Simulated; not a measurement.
# Cd2Cr4O8, PBE: a self-consistent calculation at fixed positions

Program: an electronic-structure code (development build), plane waves with its own PAW datasets. The cell is disordered. It was generated, and needn't be a real material.

## Input

Lengths are in Å, energies in eV and positions fractional. Keys for the starting density, mixing and convergence are left out.

```yaml
crystal:
  lattice:
    - [5.63279, 0.324656, -1.059576]
    - [-0.603826, 5.315567, 1.346605]
    - [0.222733, -0.116595, 5.517549]
  atoms:
    - { symbol: Cd, position: [0.917073, 0.610468, 0.889406] }
    - { symbol: Cd, position: [0.67663, 0.029775, 0.048297] }
    - { symbol: Cr, position: [0.117122, 0.992071, 0.337219] }
    - { symbol: Cr, position: [0.566537, 0.192832, 0.461372] }
    - { symbol: Cr, position: [0.013547, 0.190906, 0.721252] }
    - { symbol: Cr, position: [0.411326, 0.739427, 0.735779] }
    - { symbol: O, position: [0.687043, 0.555111, 0.20981] }
    - { symbol: O, position: [0.254019, 0.801522, 0.069804] }
    - { symbol: O, position: [0.322385, 0.198789, 0.024104] }
    - { symbol: O, position: [0.08424, 0.586912, 0.5171] }
    - { symbol: O, position: [0.223667, 0.384714, 0.386434] }
    - { symbol: O, position: [0.896363, 0.324644, 0.271666] }
    - { symbol: O, position: [0.805979, 0.721357, 0.447743] }
    - { symbol: O, position: [0.377782, 0.507299, 0.125327] }
kpoints:
  mp_grid: { grid: [3, 4, 4], shift: [0.5, 0.5, 0.5] }
magnetization:
  spin_polarized: false
scf:
  occupations: { method: fermi_dirac }
  lower_state_search: "off"
hamiltonian:
  pseudopotentials: { kind: paw }
  xc: pbe
basis:
  ecutwfc: 420
```

## Result

- Free energy: -34528.4206 eV per cell, -2466.3158 eV per atom (its zero depends on the PAW datasets)
- Energy extrapolated to zero smearing: -34528.1284 eV per cell
- Valence electrons: 144
- k-points at the start of the run: 24
- Spin: not polarised

Electrons near each atom are the smooth valence density's integral over a sphere (radii in Å: Cd 1.40, Cr 1.40, O 0.95). The spheres may overlap, only waves up to 11 Å⁻¹ are summed, and the values aren't ionic charges.

| Atom | Electrons |
|---|---|
| Cd 1 | 18.75 |
| Cd 2 | 18.81 |
| Cr 3 | 13.16 |
| Cr 4 | 13.00 |
| Cr 5 | 13.00 |
| Cr 6 | 12.95 |
| O 7 | 5.46 |
| O 8 | 5.47 |
| O 9 | 5.46 |
| O 10 | 5.49 |
| O 11 | 5.46 |
| O 12 | 5.51 |
| O 13 | 5.43 |
| O 14 | 5.42 |

Long-wave Fourier components of the smooth valence density, as the integral over the cell of the density times exp(-iG·r), in electrons:

| h k l | d, Å | Re | Im |
|---|---|---|---|
| 1 0 0 | 5.666 | 10.4 | 4.92 |
| 0 1 0 | 5.370 | 4.67 | -0.27 |
| 0 0 1 | 5.345 | 8.69 | -5.55 |
| 0 1 1 | 4.257 | -10.6 | 3.82 |
| 1 0 -1 | 4.163 | -5.58 | 2.86 |
| 1 -1 0 | 4.038 | -12.4 | 0.46 |
| 1 1 0 | 3.771 | -7.70 | 3.08 |
| 1 -1 -1 | 3.692 | 3.94 | 14.1 |
| 1 0 1 | 3.660 | -2.80 | 17.9 |
| 0 1 -1 | 3.447 | 13.2 | 17.5 |
| 1 1 1 | 3.173 | 1.99 | -2.01 |
| 1 1 -1 | 2.997 | -19.0 | 11.4 |
| 1 -1 1 | 2.895 | -17.2 | -3.31 |
| 2 0 0 | 2.833 | 4.63 | -1.55 |

This state isn't known to be the ground state. Spin polarisation was switched off, and a magnetic state may lie much lower.
